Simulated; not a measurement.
# Au4Ba2P8, PBE: a self-consistent calculation at fixed positions

Program: an electronic-structure code (development build), plane waves with its own PAW datasets. The cell is a slab in vacuum. It was generated, and needn't be a real material.

## Input

Lengths are in Å, energies in eV and positions fractional. Keys for the starting density, mixing and convergence are left out.

```yaml
crystal:
  lattice:
    - [9.167895, 0.0, 0.0]
    - [-0.132226, 11.667586, 0.0]
    - [0.0, 0.0, 13.319753]
  atoms:
    - { symbol: Au, position: [0.608783, 0.486814, 0.215376] }
    - { symbol: Au, position: [0.656066, 0.914201, 0.045541] }
    - { symbol: Au, position: [0.860651, 0.384208, 0.041036] }
    - { symbol: Au, position: [0.900074, 0.024895, 0.205914] }
    - { symbol: Ba, position: [0.647595, 0.219739, 0.130787] }
    - { symbol: Ba, position: [0.872162, 0.719589, 0.11222] }
    - { symbol: P, position: [0.518491, 0.599181, 0.065531] }
    - { symbol: P, position: [0.268349, 0.535919, 0.122922] }
    - { symbol: P, position: [0.248224, 0.852405, 0.125199] }
    - { symbol: P, position: [0.505473, 0.846562, 0.191032] }
    - { symbol: P, position: [0.00861, 0.319073, 0.204557] }
    - { symbol: P, position: [0.219729, 0.363677, 0.136985] }
    - { symbol: P, position: [0.244714, 0.072369, 0.116977] }
    - { symbol: P, position: [0.997639, 0.075473, 0.065289] }
kpoints:
  mp_grid: { grid: [2, 2, 1], shift: [0.5, 0.0, 0.0] }
magnetization:
  spin_polarized: false
scf:
  occupations: { method: fermi_dirac }
  lower_state_search: "off"
hamiltonian:
  pseudopotentials: { kind: paw }
  xc: pbe
basis:
  ecutwfc: 420
```

## Result

- Free energy: -70534.0498 eV per cell, -5038.1464 eV per atom (its zero depends on the PAW datasets)
- Energy extrapolated to zero smearing: -70533.8537 eV per cell
- Valence electrons: 136
- k-points at the start of the run: 2
- Spin: not polarised

Electrons near each atom are the smooth valence density's integral over a sphere (radii in Å: Au 1.40, Ba 1.40, P 1.39). The spheres may overlap, only waves up to 11 Å⁻¹ are summed, and the values aren't ionic charges.

| Atom | Electrons |
|---|---|
| Au 1 | 17.70 |
| Au 2 | 17.74 |
| Au 3 | 17.72 |
| Au 4 | 17.90 |
| Ba 5 | 7.32 |
| Ba 6 | 7.27 |
| P 7 | 4.03 |
| P 8 | 4.40 |
| P 9 | 4.02 |
| P 10 | 4.04 |
| P 11 | 4.21 |
| P 12 | 4.62 |
| P 13 | 4.10 |
| P 14 | 4.53 |

Long-wave Fourier components of the smooth valence density, as its integral over the cell times exp(-iG·r), in electrons:

| h k l | d, Å | Re | Im |
|---|---|---|---|
| 0 0 1 | 13.320 | 83.2 | -84.8 |
| 0 1 0 | 11.668 | 2.29 | -7.84 |
| 1 0 0 | 9.167 | 3.41 | 46.0 |
| 0 1 1 | 8.777 | -2.91 | -3.54 |
| 0 1 -1 | 8.777 | 9.38 | -2.23 |
| 1 0 1 | 7.552 | 28.0 | 28.4 |
| 1 0 -1 | 7.552 | -21.3 | 30.5 |
| 1 -1 0 | 7.248 | 8.48 | 18.1 |
| 1 1 0 | 7.169 | 15.3 | -14.3 |
| 0 0 2 | 6.660 | -1.10 | -76.1 |
| 1 -1 1 | 6.367 | 0.45 | -2.56 |
| 1 -1 -1 | 6.367 | -14.0 | 30.9 |
| 1 1 1 | 6.313 | -9.75 | -31.1 |
| 1 1 -1 | 6.313 | 2.02 | 12.3 |

This state isn't known to be the ground state.
